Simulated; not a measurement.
# ScRh3Si, PBE: a self-consistent calculation at fixed positions

Program: an electronic-structure code (development build), plane waves with its own PAW datasets. The cell is a known structure type with other elements put in, at an estimated volume. It was generated, and needn't be a real material.

## Input

Lengths are in Å, energies in eV and positions fractional. Keys for the starting density, mixing and convergence are left out.

```yaml
crystal:
  lattice:
    - [4.259035, 0.0, 0.0]
    - [0.0, 4.259035, 0.0]
    - [0.0, 0.0, 4.259035]
  atoms:
    - { symbol: Sc, position: [0.0, 0.0, 0.0] }
    - { symbol: Rh, position: [0.0, 0.5, 0.5] }
    - { symbol: Rh, position: [0.5, 0.0, 0.5] }
    - { symbol: Rh, position: [0.5, 0.5, 0.0] }
    - { symbol: Si, position: [0.5, 0.5, 0.5] }
kpoints:
  mp_grid: { grid: [4, 4, 4], shift: [0.5, 0.5, 0.5] }
magnetization:
  spin_polarized: false
scf:
  occupations: { method: gaussian, width: 0.1117 }
  lower_state_search: "off"
hamiltonian:
  pseudopotentials: { kind: paw }
  xc: pbe
basis:
  ecutwfc: 420
```

## Result

- Free energy: -21982.3281 eV per cell, -4396.4656 eV per atom (its zero depends on the PAW datasets)
- Energy extrapolated to zero smearing: -21982.3281 eV per cell
- Valence electrons: 66
- k-points at the start of the run: 4
- Spin: not polarised

Electrons near each atom are the smooth valence density's integral over a sphere (radii in Å: Sc 1.40, Rh 1.40, Si 1.40). The spheres may overlap, only waves up to 11 Å⁻¹ are summed, and the values aren't ionic charges.

| Atom | Electrons |
|---|---|
| Sc 1 | 9.37 |
| Rh 2 | 16.64 |
| Rh 3 | 16.64 |
| Rh 4 | 16.64 |
| Si 5 | 5.93 |

Long-wave Fourier components of the smooth valence density, as its integral over the cell times exp(-iG·r), in electrons:

| h k l | d, Å | Re | Im |
|---|---|---|---|
| 0 0 1 | 4.259 | -7.56 | 0.00 |
| 0 1 0 | 4.259 | -7.56 | 0.00 |
| 1 0 0 | 4.259 | -7.56 | 0.00 |
| 0 1 1 | 3.012 | -3.42 | 0.00 |
| 0 1 -1 | 3.012 | -3.42 | 0.00 |
| 1 0 1 | 3.012 | -3.42 | 0.00 |
| 1 0 -1 | 3.012 | -3.42 | 0.00 |
| 1 1 0 | 3.012 | -3.42 | 0.00 |
| 1 -1 0 | 3.012 | -3.42 | 0.00 |
| 1 1 1 | 2.459 | 31.0 | 0.00 |
| 1 1 -1 | 2.459 | 31.0 | 0.00 |
| 1 -1 1 | 2.459 | 31.0 | 0.00 |
| 1 -1 -1 | 2.459 | 31.0 | 0.00 |
| 0 0 2 | 2.130 | 26.5 | 0.00 |

This state isn't known to be the ground state.
